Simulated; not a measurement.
# TlHg3, PBE: a self-consistent calculation at fixed positions

Program: an electronic-structure code (development build), plane waves with its own PAW datasets. The cell is a known structure type with other elements put in, at an estimated volume. It was generated, and needn't be a real material.

## Input

Lengths are in Å, energies in eV and positions fractional. Keys for the starting density, mixing and convergence are left out.

```yaml
crystal:
  lattice:
    - [4.696809, 0.0, 0.0]
    - [0.0, 4.696809, 0.0]
    - [0.0, 0.0, 4.696809]
  atoms:
    - { symbol: Tl, position: [0.0, 0.0, 0.0] }
    - { symbol: Hg, position: [0.0, 0.5, 0.5] }
    - { symbol: Hg, position: [0.5, 0.0, 0.5] }
    - { symbol: Hg, position: [0.5, 0.5, 0.0] }
kpoints:
  mp_grid: { grid: [4, 4, 4], shift: [0.0, 0.0, 0.0] }
magnetization:
  spin_polarized: false
scf:
  occupations: { method: fermi_dirac }
  lower_state_search: "off"
hamiltonian:
  pseudopotentials: { kind: paw }
  xc: pbe
basis:
  ecutwfc: 420
```

## Result

- Free energy: -52884.4466 eV per cell, -13221.1117 eV per atom (its zero depends on the PAW datasets)
- Energy extrapolated to zero smearing: -52884.4182 eV per cell
- Valence electrons: 73
- k-points at the start of the run: 10
- Spin: not polarised

Electrons near each atom are the smooth valence density's integral over a sphere (radii in Å: Tl 1.40, Hg 1.40). The spheres may overlap, only waves up to 11 Å⁻¹ are summed, and the values aren't ionic charges.

| Atom | Electrons |
|---|---|
| Tl 1 | 11.21 |
| Hg 2 | 18.52 |
| Hg 3 | 18.52 |
| Hg 4 | 18.52 |

Long-wave Fourier components of the smooth valence density, as its integral over the cell times exp(-iG·r), in electrons:

| h k l | d, Å | Re | Im |
|---|---|---|---|
| 0 0 1 | 4.697 | -6.54 | 0.00 |
| 0 1 0 | 4.697 | -6.54 | 0.00 |
| 1 0 0 | 4.697 | -6.54 | 0.00 |
| 0 1 1 | 3.321 | -5.90 | 0.00 |
| 0 1 -1 | 3.321 | -5.90 | 0.00 |
| 1 0 1 | 3.321 | -5.90 | 0.00 |
| 1 0 -1 | 3.321 | -5.90 | 0.00 |
| 1 1 0 | 3.321 | -5.90 | 0.00 |
| 1 -1 0 | 3.321 | -5.90 | 0.00 |
| 1 1 1 | 2.712 | 40.3 | 0.00 |
| 1 1 -1 | 2.712 | 40.3 | 0.00 |
| 1 -1 1 | 2.712 | 40.3 | 0.00 |
| 1 -1 -1 | 2.712 | 40.3 | 0.00 |
| 0 0 2 | 2.348 | 34.3 | 0.00 |

This state isn't known to be the ground state.
